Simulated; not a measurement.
# CB2TbNi2, a composed functional: a self-consistent calculation at fixed positions

Program: an electronic-structure code (development build), plane waves with its own PAW datasets. The cell matches entry 1521228 of the Crystallography Open Database, at 1.000 times its volume per atom.

## Input

Lengths are in Å, energies in eV and positions fractional. Keys for the starting density, mixing and convergence are left out.

```yaml
crystal:
  lattice:
    - [0.0, 3.546933, 0.0]
    - [3.546933, 0.0, 0.0]
    - [1.773467, 1.773467, -5.223277]
  atoms:
    - { symbol: C, position: [0.0, 0.0, 0.0] }
    - { symbol: B, position: [0.1425, 0.1425, 0.715] }
    - { symbol: B, position: [0.8575, 0.8575, 0.285] }
    - { symbol: Tb, position: [0.5, 0.5, 0.0] }
    - { symbol: Ni, position: [0.75, 0.25, 0.5] }
    - { symbol: Ni, position: [0.25, 0.75, 0.5] }
kpoints:
  mp_grid: { grid: [5, 5, 4], shift: [0.5, 0.5, 0.0] }
magnetization:
  spin_polarized: false
scf:
  occupations: { method: methfessel_paxton, width: 0.1382 }
  lower_state_search: "off"
hamiltonian:
  pseudopotentials: { kind: paw }
  xc:
    exchange: { pbe: { weight: 1.0, kappa: 0.569, mu: 0.1504 } }
    correlation: pbe
basis:
  ecutwfc: 420
```

## Result

- Free energy: -22023.6177 eV per cell, -3670.6029 eV per atom (its zero depends on the PAW datasets)
- Energy extrapolated to zero smearing: -22023.5942 eV per cell
- Valence electrons: 65
- k-points at the start of the run: 33
- Spin: not polarised

Electrons near each atom are the smooth valence density's integral over a sphere (radii in Å: C 1.06, B 1.15, Tb 1.40, Ni 1.38). The spheres may overlap, only waves up to 11 Å⁻¹ are summed, and the values aren't ionic charges.

| Atom | Electrons |
|---|---|
| C 1 | 4.20 |
| B 2 | 3.36 |
| B 3 | 3.36 |
| Tb 4 | 17.07 |
| Ni 5 | 18.15 |
| Ni 6 | 18.15 |

Long-wave Fourier components of the smooth valence density, as its integral over the cell times exp(-iG·r), in electrons:

| h k l | d, Å | Re | Im |
|---|---|---|---|
| 0 0 1 | 5.223 | -14.4 | 0.00 |
| 0 1 0 | 3.359 | -7.94 | 0.00 |
| 0 1 1 | 3.359 | -7.94 | 0.00 |
| 1 0 0 | 3.359 | -7.94 | 0.00 |
| 1 0 1 | 3.359 | -7.94 | 0.00 |
| 0 0 2 | 2.612 | 35.7 | 0.00 |
| 1 1 1 | 2.508 | -10.8 | 0.00 |
| 1 -1 0 | 2.508 | -10.8 | 0.00 |
| 0 1 2 | 2.485 | -9.66 | 0.00 |
| 0 1 -1 | 2.485 | -9.66 | 0.00 |
| 1 0 2 | 2.485 | -9.66 | 0.00 |
| 1 0 -1 | 2.485 | -9.66 | 0.00 |
| 1 1 0 | 2.261 | 33.1 | 0.00 |
| 1 1 2 | 2.261 | 33.1 | 0.00 |

This state isn't known to be the ground state.
